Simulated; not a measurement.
# Rh2As6, r2SCAN: a self-consistent calculation at fixed positions

Program: an electronic-structure code (development build), plane waves with its own PAW datasets. The cell is a known structure type with other elements put in, at an estimated volume. It was generated, and needn't be a real material.

## Input

Lengths are in Å, energies in eV and positions fractional. Keys for the starting density, mixing and convergence are left out.

```yaml
crystal:
  lattice:
    - [0.0, -3.342152, 4.908024]
    - [2.726641, -1.932706, -4.908024]
    - [3.738946, 1.932706, 4.908024]
  atoms:
    - { symbol: Rh, position: [0.0, 0.0, 0.0] }
    - { symbol: Rh, position: [0.5, 0.5, 0.5] }
    - { symbol: As, position: [0.4, 0.9, 0.75] }
    - { symbol: As, position: [0.1, 0.25, 0.75] }
    - { symbol: As, position: [0.75, 0.6, 0.75] }
    - { symbol: As, position: [0.6, 0.1, 0.25] }
    - { symbol: As, position: [0.9, 0.75, 0.25] }
    - { symbol: As, position: [0.25, 0.4, 0.25] }
kpoints:
  mp_grid: { grid: [4, 4, 4], shift: [0.0, 0.0, 0.0] }
magnetization:
  spin_polarized: false
scf:
  occupations: { method: cold, width: 0.0114 }
  lower_state_search: "off"
hamiltonian:
  pseudopotentials: { kind: paw }
  xc: r2scan
basis:
  ecutwfc: 500
```

## Result

- Free energy: -42015.5895 eV per cell, -5251.9487 eV per atom (its zero depends on the PAW datasets)
- Energy extrapolated to zero smearing: -42015.5895 eV per cell
- Valence electrons: 124
- k-points at the start of the run: 13
- Spin: not polarised

Electrons near each atom are the smooth valence density's integral over a sphere (radii in Å: Rh 1.40, As 1.40). The spheres may overlap, only waves up to 11 Å⁻¹ are summed, and the values aren't ionic charges.

| Atom | Electrons |
|---|---|
| Rh 1 | 16.90 |
| Rh 2 | 16.90 |
| As 3 | 13.97 |
| As 4 | 13.97 |
| As 5 | 13.97 |
| As 6 | 13.97 |
| As 7 | 13.97 |
| As 8 | 13.97 |

Long-wave Fourier components of the smooth valence density, as the integral over the cell of the density times exp(-iG·r), in electrons:

| h k l | d, Å | Re | Im |
|---|---|---|---|
| 0 1 -1 | 4.360 | 31.1 | 0.00 |
| 1 0 1 | 4.360 | 31.1 | 0.00 |
| 1 -1 0 | 4.360 | 31.1 | 0.00 |
| 0 1 1 | 3.211 | 19.0 | 0.00 |
| 1 -1 2 | 3.211 | 19.0 | 0.00 |
| 1 0 -1 | 3.211 | 19.0 | 0.00 |
| 1 1 0 | 2.969 | -8.11 | 0.00 |
| 1 -2 1 | 2.969 | -8.11 | 0.00 |
| 2 -1 1 | 2.969 | -8.11 | 0.00 |
| 0 0 2 | 2.741 | -36.5 | 0.00 |
| 2 -1 2 | 2.611 | -46.4 | 0.00 |
| 1 1 1 | 2.611 | 46.4 | 0.00 |
| 1 1 -1 | 2.611 | -46.4 | 0.00 |
| 1 -2 0 | 2.611 | -46.4 | 0.00 |

This state isn't known to be the ground state.
